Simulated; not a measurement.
# CaMnO2, a composed functional: a self-consistent calculation at fixed positions

Program: an electronic-structure code (development build), plane waves with its own PAW datasets. The cell is a known structure type with other elements put in, then strained and with its atoms displaced. It was generated, and needn't be a real material.

## Input

Lengths are in Å, energies in eV and positions fractional. Keys for the starting density, mixing and convergence are left out.

```yaml
crystal:
  lattice:
    - [3.963816, 0.026905, 0.040958]
    - [0.026905, 3.909117, -0.013845]
    - [0.035311, -0.011936, 3.434987]
  atoms:
    - { symbol: Ca, position: [0.503036, 0.572676, 0.514326] }
    - { symbol: Mn, position: [0.023584, 0.991303, 0.923472], spin: 3.15 }
    - { symbol: O, position: [0.439216, 0.039998, 0.931917] }
    - { symbol: O, position: [0.025907, 0.519272, 0.945449] }
  symmetry: { detect: false, time_reversal: true }
kpoints:
  mp_grid: { grid: [3, 3, 3], shift: [0, 0, 0] }
magnetization:
  spin_polarized: true
scf:
  occupations: { method: cold, width: 0.0338 }
hamiltonian:
  pseudopotentials: { kind: paw }
  xc: { exchange: pbe, correlation: pbe, exx: { coeff: 0.134 } }
basis:
  ecutwfc: 420
```

## Result

The hybrid ran on the mesh above. Its free energy and density were then corrected to a 5×5×5 mesh, by adding the change that a PBE run showed between the two meshes.

- Free energy: -6853.0906 eV per cell, -1713.2727 eV per atom (its zero depends on the PAW datasets)
- Valence electrons: 37
- k-points at the start of the run: 14
- Spin: collinear
- Total spin moment of the cell: about 3.4 μB

Electrons near each atom are the smooth valence density's integral over a sphere (radii in Å: Ca 1.40, Mn 1.40, O 0.95). The spheres may overlap, only waves up to 11 Å⁻¹ are summed, and the values aren't ionic charges. The spin moments are the program's own, from other spheres that don't overlap.

| Atom | Electrons | Spin moment, μB |
|---|---|---|
| Ca 1 | 8.50 | -0.01 |
| Mn 2 | 15.50 | 2.69 |
| O 3 | 5.81 | 0.06 |
| O 4 | 5.72 | 0.06 |

Long-wave Fourier components of the smooth valence density, as its integral over the cell times exp(-iG·r), in electrons:

| h k l | d, Å | Re | Im |
|---|---|---|---|
| 1 0 0 | 3.963 | 5.22 | -4.42 |
| 0 1 0 | 3.909 | 5.55 | 3.01 |
| 0 0 1 | 3.434 | 12.5 | 9.34 |
| 1 1 0 | 2.802 | 6.16 | -2.71 |
| 1 -1 0 | 2.764 | 6.66 | -2.17 |
| 1 0 1 | 2.622 | 15.0 | 0.25 |
| 0 1 -1 | 2.589 | 12.6 | -6.32 |
| 0 1 1 | 2.571 | 12.1 | 2.01 |
| 1 0 -1 | 2.569 | 11.8 | -6.86 |
| 1 1 1 | 2.181 | -2.15 | 3.24 |
| 1 -1 1 | 2.174 | -0.85 | -3.14 |
| 1 1 -1 | 2.161 | -2.86 | 0.06 |
| 1 -1 -1 | 2.133 | -3.53 | -6.46 |
| 2 0 0 | 1.982 | 15.7 | -1.16 |

This state isn't known to be the ground state.
